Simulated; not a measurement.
# NH3, PBE: a self-consistent calculation at fixed positions

Program: an electronic-structure code (development build), plane waves with its own PAW datasets. The system is an isolated atom, molecule or cluster in a periodic box.

## Input

Lengths are in Å, energies in eV and positions fractional. Keys for the starting density, mixing and convergence are left out.

```yaml
crystal:
  lattice:
    - [8.9403, 0.0, 0.0]
    - [0.0, 8.992418, 0.0]
    - [0.0, 0.0, 9.319903]
  atoms:
    - { symbol: "N", position: [0.528516107, 0.455471606, 0.480240947] }
    - { symbol: H, position: [0.438528625, 0.443509461, 0.420667221] }
    - { symbol: H, position: [0.561471375, 0.564013001, 0.473293226] }
    - { symbol: H, position: [0.476073611, 0.435986999, 0.579332779] }
kpoints:
  mp_grid: { grid: [1, 1, 1], shift: [0.0, 0.0, 0.0] }
magnetization:
  spin_polarized: false
scf:
  occupations: { method: fixed }
  lower_state_search: "off"
hamiltonian:
  pseudopotentials: { kind: paw }
  xc: pbe
basis:
  ecutwfc: 420
```

## Result

- Free energy: -432.5190 eV per cell, -108.1298 eV per atom (its zero depends on the PAW datasets)
- Valence electrons: 8
- k-points at the start of the run: 1
- Spin: not polarised

Electrons near each atom are the smooth valence density's integral over a sphere (radii in Å: N 1.02, H 0.66). The spheres may overlap, only waves up to 11 Å⁻¹ are summed, and the values aren't ionic charges.

| Atom | Electrons |
|---|---|
| N 1 | 5.43 |
| H 2 | 1.03 |
| H 3 | 0.95 |
| H 4 | 0.91 |

Long-wave Fourier components of the smooth valence density, as its integral over the cell times exp(-iG·r), in electrons:

| h k l | d, Å | Re | Im |
|---|---|---|---|
| 0 0 1 | 9.320 | -7.40 | -0.79 |
| 0 1 0 | 8.992 | -7.20 | -1.76 |
| 1 0 0 | 8.940 | -7.37 | 0.86 |
| 0 1 1 | 6.471 | 6.54 | 2.32 |
| 0 1 -1 | 6.471 | 6.81 | 0.89 |
| 1 0 1 | 6.452 | 6.91 | -0.14 |
| 1 0 -1 | 6.452 | 6.72 | -1.55 |
| 1 1 0 | 6.340 | 6.73 | 0.87 |
| 1 -1 0 | 6.340 | 6.56 | -2.40 |
| 1 1 1 | 5.242 | -6.22 | -1.38 |
| 1 1 -1 | 5.242 | -6.29 | -0.09 |
| 1 -1 1 | 5.242 | -6.28 | 1.60 |
| 1 -1 -1 | 5.242 | -5.87 | 2.89 |
| 0 0 2 | 4.660 | 5.87 | 1.36 |

This state isn't known to be the ground state.
